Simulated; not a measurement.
# Re2K4Cl12Ge8N8O4, r2SCAN: a self-consistent calculation at fixed positions

Program: an electronic-structure code (development build), plane waves with its own PAW datasets. The cell is a stack of two films. It was generated, and needn't be a real material.

## Input

Lengths are in Å, energies in eV and positions fractional. Keys for the starting density, mixing and convergence are left out.

```yaml
crystal:
  lattice:
    - [6.204505, 0.178846, 0.153557]
    - [1.622441, -5.804055, 0.112465]
    - [0.564776, -0.262712, 22.033115]
  atoms:
    - { symbol: Re, position: [0.159522, 0.501374, 0.162083] }
    - { symbol: Re, position: [0.506773, 0.816446, 0.462965] }
    - { symbol: K, position: [0.521416, 0.799662, 0.232646] }
    - { symbol: K, position: [0.827167, 0.150498, 0.545609] }
    - { symbol: K, position: [0.847673, 0.116339, 0.079242] }
    - { symbol: K, position: [0.205625, 0.472821, 0.387219] }
    - { symbol: Cl, position: [0.508744, 0.349209, 0.226057] }
    - { symbol: Cl, position: [0.855772, 0.654291, 0.540158] }
    - { symbol: Cl, position: [0.037645, 0.771988, 0.217475] }
    - { symbol: Cl, position: [0.373714, 0.135041, 0.544905] }
    - { symbol: Cl, position: [0.866861, 0.652973, 0.075056] }
    - { symbol: Cl, position: [0.202714, 0.98786, 0.393078] }
    - { symbol: Cl, position: [0.366258, 0.131573, 0.087176] }
    - { symbol: Cl, position: [0.679333, 0.507378, 0.390971] }
    - { symbol: Cl, position: [0.346951, 0.638964, 0.078486] }
    - { symbol: Cl, position: [0.672195, 0.966621, 0.39044] }
    - { symbol: Cl, position: [0.052611, 0.313429, 0.228031] }
    - { symbol: Cl, position: [0.341271, 0.653968, 0.547492] }
    - { symbol: Ge, position: [0.959974, 0.799701, 0.788944] }
    - { symbol: Ge, position: [0.946075, 0.213028, 0.961142] }
    - { symbol: Ge, position: [0.43954, 0.455426, 0.681171] }
    - { symbol: Ge, position: [0.436595, 0.900205, 0.849122] }
    - { symbol: Ge, position: [0.937142, 0.321327, 0.713933] }
    - { symbol: Ge, position: [0.932773, 0.74309, 0.904789] }
    - { symbol: Ge, position: [0.439537, 0.969087, 0.733103] }
    - { symbol: Ge, position: [0.422421, 0.443283, 0.914334] }
    - { symbol: "N", position: [0.581, 0.849751, 0.794406] }
    - { symbol: "N", position: [0.604083, 0.29049, 0.971432] }
    - { symbol: "N", position: [0.103101, 0.394458, 0.670776] }
    - { symbol: "N", position: [0.0698, 0.869442, 0.848876] }
    - { symbol: "N", position: [0.578072, 0.235639, 0.72478] }
    - { symbol: "N", position: [0.576096, 0.714469, 0.898537] }
    - { symbol: "N", position: [0.087188, 0.992305, 0.737271] }
    - { symbol: "N", position: [0.088287, 0.462236, 0.916074] }
    - { symbol: O, position: [0.067814, 0.468616, 0.781292] }
    - { symbol: O, position: [0.056966, 0.918603, 0.950815] }
    - { symbol: O, position: [0.581465, 0.750925, 0.682169] }
    - { symbol: O, position: [0.545973, 0.212785, 0.859661] }
kpoints:
  mp_grid: { grid: [3, 3, 1], shift: [0.5, 0.0, 0.0] }
magnetization:
  spin_polarized: false
scf:
  occupations: { method: fermi_dirac }
  lower_state_search: "off"
hamiltonian:
  pseudopotentials: { kind: paw }
  xc: r2scan
total_charge: 1
basis:
  ecutwfc: 500
```

## Result

- Free energy: -80704.2524 eV per cell, -2123.7961 eV per atom (its zero depends on the PAW datasets)
- Energy extrapolated to zero smearing: -80703.8752 eV per cell
- Valence electrons: 325
- k-points at the start of the run: 5
- Spin: not polarised

Electrons near each atom are the smooth valence density's integral over a sphere (radii in Å: Re 1.40, K 1.40, Cl 1.28, Ge 1.40, N 1.02, O 0.95). The spheres may overlap, only waves up to 11 Å⁻¹ are summed, and the values aren't ionic charges.

| Atom | Electrons |
|---|---|
| Re 1 | 14.06 |
| Re 2 | 13.38 |
| K 3 | 7.84 |
| K 4 | 7.82 |
| K 5 | 7.89 |
| K 6 | 7.82 |
| Cl 7 | 6.21 |
| Cl 8 | 6.14 |
| Cl 9 | 6.56 |
| Cl 10 | 6.18 |
| Cl 11 | 6.18 |
| Cl 12 | 6.23 |
| Cl 13 | 6.15 |
| Cl 14 | 6.23 |
| Cl 15 | 6.17 |
| Cl 16 | 6.37 |
| Cl 17 | 6.58 |
| Cl 18 | 6.17 |
| Ge 19 | 14.07 |
| Ge 20 | 13.22 |
| Ge 21 | 13.20 |
| Ge 22 | 15.13 |
| Ge 23 | 14.13 |
| Ge 24 | 14.35 |
| Ge 25 | 14.10 |
| Ge 26 | 13.55 |
| N 27 | 5.66 |
| N 28 | 4.70 |
| N 29 | 5.09 |
| N 30 | 5.28 |
| N 31 | 4.89 |
| N 32 | 4.98 |
| N 33 | 4.78 |
| N 34 | 4.88 |
| O 35 | 5.55 |
| O 36 | 5.77 |
| O 37 | 5.59 |
| O 38 | 5.55 |

Long-wave Fourier components of the smooth valence density, as its integral over the cell times exp(-iG·r), in electrons:

| h k l | d, Å | Re | Im |
|---|---|---|---|
| 0 0 1 | 22.007 | 32.3 | 59.8 |
| 0 0 2 | 11.004 | -17.9 | 23.3 |
| 0 0 3 | 7.336 | -25.3 | -11.9 |
| 1 0 0 | 6.019 | -7.81 | -13.8 |
| 1 0 1 | 5.870 | 22.2 | -7.63 |
| 0 1 0 | 5.847 | -7.00 | 17.5 |
| 1 0 -1 | 5.745 | 36.9 | 2.79 |
| 0 1 1 | 5.687 | -7.07 | 10.7 |
| 0 1 -1 | 5.615 | -0.45 | -20.0 |
| 0 0 4 | 5.502 | 4.14 | 50.5 |
| 1 0 2 | 5.378 | -6.31 | 9.97 |
| 0 1 2 | 5.219 | -23.4 | 18.0 |
| 1 0 -2 | 5.189 | 7.65 | 20.0 |
| 0 1 -2 | 5.109 | 32.2 | -26.3 |

This state isn't known to be the ground state.
